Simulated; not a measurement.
# O6Bi2Ag2Au, RPBE: a self-consistent calculation at fixed positions

Program: an electronic-structure code (development build), plane waves with its own PAW datasets. The cell is a crystal's, with a point defect. It was generated, and needn't be a real material.

## Input

Lengths are in Å, energies in eV and positions fractional. Keys for the starting density, mixing and convergence are left out.

```yaml
crystal:
  lattice:
    - [5.681369, -0.218784, -0.124634]
    - [-3.030157, 5.166413, 0.044126]
    - [0.007609, -3.39135, 5.517457]
  atoms:
    - { symbol: O, position: [0.548535, 0.485226, 0.783884] }
    - { symbol: O, position: [0.308755, 0.839886, 0.7854] }
    - { symbol: O, position: [0.934388, 0.230209, 0.773254] }
    - { symbol: O, position: [0.455292, 0.51743, 0.217447] }
    - { symbol: O, position: [0.698093, 0.161013, 0.219492] }
    - { symbol: O, position: [0.060546, 0.75912, 0.230732] }
    - { symbol: Bi, position: [0.341234, 0.684935, 0.019416] }
    - { symbol: Bi, position: [0.663547, 0.315127, 0.989203] }
    - { symbol: Ag, position: [0.13544, 0.265794, 0.391713] }
    - { symbol: Ag, position: [0.853563, 0.728335, 0.588556] }
    - { symbol: Au, position: [0.571312, 0.177054, 0.54197] }
kpoints:
  mp_grid: { grid: [4, 4, 3], shift: [0.0, 0.0, 0.0] }
magnetization:
  spin_polarized: false
scf:
  occupations: { method: fermi_dirac }
  lower_state_search: "off"
hamiltonian:
  pseudopotentials: { kind: paw }
  xc: rpbe
basis:
  ecutwfc: 420
```

## Result

- Free energy: -56586.8922 eV per cell, -5144.2629 eV per atom (its zero depends on the PAW datasets)
- Energy extrapolated to zero smearing: -56586.8586 eV per cell
- Valence electrons: 123
- k-points at the start of the run: 26
- Spin: not polarised

Electrons near each atom are the smooth valence density's integral over a sphere (radii in Å: O 0.95, Bi 1.40, Ag 1.40, Au 1.40). The spheres may overlap, only waves up to 11 Å⁻¹ are summed, and the values aren't ionic charges.

| Atom | Electrons |
|---|---|
| O 1 | 5.74 |
| O 2 | 5.64 |
| O 3 | 5.63 |
| O 4 | 5.58 |
| O 5 | 5.71 |
| O 6 | 5.62 |
| Bi 7 | 13.02 |
| Bi 8 | 13.12 |
| Ag 9 | 17.88 |
| Ag 10 | 17.91 |
| Au 11 | 18.24 |

Long-wave Fourier components of the smooth valence density, as its integral over the cell times exp(-iG·r), in electrons:

| h k l | d, Å | Re | Im |
|---|---|---|---|
| 0 0 1 | 5.501 | -13.0 | 1.87 |
| 1 -1 0 | 4.929 | -6.54 | -8.86 |
| 0 1 -1 | 4.838 | -3.24 | 10.0 |
| 1 0 0 | 4.547 | -9.23 | 7.71 |
| 0 1 0 | 4.286 | -9.29 | -13.1 |
| 1 -1 1 | 4.278 | -5.40 | 5.98 |
| 1 0 -1 | 4.218 | -1.02 | -2.53 |
| 1 -1 -1 | 3.266 | -26.7 | 11.2 |
| 0 1 -2 | 3.209 | -21.4 | -4.84 |
| 1 0 1 | 3.063 | -24.4 | -10.0 |
| 1 -2 1 | 2.994 | 28.8 | 12.7 |
| 2 -1 0 | 2.833 | 38.7 | 3.23 |
| 1 1 -1 | 2.800 | 29.2 | -11.0 |
| 1 0 -2 | 2.772 | -27.4 | -0.30 |

This state isn't known to be the ground state.
